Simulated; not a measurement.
# Zr2Cr4, PBEsol: a self-consistent calculation at fixed positions

Program: an electronic-structure code (development build), plane waves with its own PAW datasets. The cell is strained, with displaced atoms. It was generated, and needn't be a real material.

## Input

Lengths are in Å, energies in eV and positions fractional. Keys for the starting density, mixing and convergence are left out.

```yaml
crystal:
  lattice:
    - [0.006078, 3.586003, 3.586204]
    - [3.642622, -0.003059, 3.595341]
    - [3.614252, 3.56677, 0.025311]
  atoms:
    - { symbol: Zr, position: [0.979437, 0.016467, 0.943224] }
    - { symbol: Zr, position: [0.265624, 0.268191, 0.223072] }
    - { symbol: Cr, position: [0.658994, 0.639704, 0.593832], spin: 3, spin_axis: [0.69611, 0.47288, -0.5402] }
    - { symbol: Cr, position: [0.149361, 0.565019, 0.60431], spin: 3, spin_axis: [0.87759, -0.44372, 0.1815] }
    - { symbol: Cr, position: [0.600836, 0.64099, 0.088426], spin: 3, spin_axis: [0.82973, 0.36764, -0.41999] }
    - { symbol: Cr, position: [0.591202, 0.112008, 0.674519], spin: 3, spin_axis: [-0.81582, -0.24987, -0.52154] }
kpoints:
  mp_grid: { grid: [4, 4, 5], shift: [0.0, 0.5, 0.0] }
magnetization:
  noncollinear: true
  spin_orbit: false
scf:
  occupations: { method: fermi_dirac }
hamiltonian:
  pseudopotentials: { kind: paw }
  xc: pbesol
basis:
  ecutwfc: 420
```

## Result

- Free energy: -21652.8390 eV per cell, -3608.8065 eV per atom (its zero depends on the PAW datasets)
- Energy extrapolated to zero smearing: -21652.7294 eV per cell
- Valence electrons: 80
- k-points at the start of the run: 80
- Spin: spinor wavefunctions, with every site's spin moment under 0.01 μB

Electrons near each atom are the smooth valence density's integral over a sphere (radii in Å: Zr 1.40, Cr 1.40). The spheres may overlap, only waves up to 11 Å⁻¹ are summed, and the values aren't ionic charges.

| Atom | Electrons |
|---|---|
| Zr 1 | 10.22 |
| Zr 2 | 10.20 |
| Cr 3 | 13.74 |
| Cr 4 | 13.80 |
| Cr 5 | 13.79 |
| Cr 6 | 13.88 |

Long-wave Fourier components of the smooth valence density, as the integral over the cell of the density times exp(-iG·r), in electrons:

| h k l | d, Å | Re | Im |
|---|---|---|---|
| 0 1 0 | 4.165 | -8.90 | 5.61 |
| 1 1 1 | 4.160 | -1.54 | -9.71 |
| 1 0 0 | 4.151 | -10.7 | 6.08 |
| 0 0 1 | 4.122 | -4.84 | 12.0 |
| 0 1 1 | 3.625 | 7.09 | 2.44 |
| 1 1 0 | 3.578 | -7.87 | 1.50 |
| 1 0 1 | 3.578 | -5.75 | 2.12 |
| 1 2 1 | 2.559 | 7.25 | 8.77 |
| 1 -1 0 | 2.554 | 10.3 | 5.39 |
| 1 1 2 | 2.539 | 7.88 | 0.25 |
| 2 1 1 | 2.536 | 8.48 | 7.74 |
| 1 0 -1 | 2.534 | 7.71 | 1.54 |
| 0 1 -1 | 2.524 | 9.20 | -4.16 |
| 0 2 1 | 2.189 | 9.06 | 15.6 |

This state isn't known to be the ground state.
